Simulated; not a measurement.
# Ru2Sb4, PBE with spin-orbit coupling: a self-consistent calculation at fixed positions

Program: an electronic-structure code (development build), plane waves with its own PAW datasets. The cell is a known structure type with other elements put in, at an estimated volume. It was generated, and needn't be a real material.

## Input

Lengths are in Å, energies in eV and positions fractional. Keys for the starting density, mixing and convergence are left out.

```yaml
crystal:
  lattice:
    - [6.131456, 0.0, 0.0]
    - [0.0, 6.992352, 0.0]
    - [0.0, 0.0, 3.327923]
  atoms:
    - { symbol: Ru, position: [0.0, 0.0, 0.0] }
    - { symbol: Ru, position: [0.5, 0.5, 0.5] }
    - { symbol: Sb, position: [0.1764, 0.3638, 0.0] }
    - { symbol: Sb, position: [0.8236, 0.6362, 0.0] }
    - { symbol: Sb, position: [0.6764, 0.1362, 0.5] }
    - { symbol: Sb, position: [0.3236, 0.8638, 0.5] }
kpoints:
  mp_grid: { grid: [3, 3, 5], shift: [0.5, 0.5, 0.0] }
magnetization:
  noncollinear: true
  spin_orbit: true
scf:
  occupations: { method: fermi_dirac, width: 0.1269 }
hamiltonian:
  pseudopotentials: { kind: paw_fr }
  xc: pbe
basis:
  ecutwfc: 420
```

## Result

- Free energy: -37709.0591 eV per cell, -6284.8432 eV per atom (its zero depends on the PAW datasets)
- Energy extrapolated to zero smearing: -37709.0153 eV per cell
- Valence electrons: 92
- k-points at the start of the run: 12
- Spin: spinor wavefunctions, with every site's spin moment under 0.01 μB

Electrons near each atom are the smooth valence density's integral over a sphere (radii in Å: Ru 1.40, Sb 1.40). The spheres may overlap, only waves up to 11 Å⁻¹ are summed, and the values aren't ionic charges.

| Atom | Electrons |
|---|---|
| Ru 1 | 15.03 |
| Ru 2 | 15.03 |
| Sb 3 | 13.09 |
| Sb 4 | 13.09 |
| Sb 5 | 13.09 |
| Sb 6 | 13.09 |

Long-wave Fourier components of the smooth valence density, as its integral over the cell times exp(-iG·r), in electrons:

| h k l | d, Å | Re | Im |
|---|---|---|---|
| 1 1 0 | 4.610 | 12.0 | 0.00 |
| 1 -1 0 | 4.610 | 12.0 | 0.00 |
| 0 2 0 | 3.496 | 16.2 | 0.00 |
| 2 0 0 | 3.066 | -2.04 | 0.00 |
| 1 2 0 | 3.037 | 31.5 | 0.00 |
| 1 -2 0 | 3.037 | -31.5 | 0.00 |
| 0 1 1 | 3.005 | -3.90 | 0.00 |
| 0 1 -1 | 3.005 | -3.90 | 0.00 |
| 1 0 1 | 2.925 | 34.5 | 0.00 |
| 1 0 -1 | 2.925 | 34.5 | 0.00 |
| 2 1 0 | 2.808 | -20.2 | 0.00 |
| 2 -1 0 | 2.808 | 20.2 | 0.00 |
| 1 1 1 | 2.698 | -21.8 | 0.00 |
| 1 1 -1 | 2.698 | -21.8 | 0.00 |

This state isn't known to be the ground state.
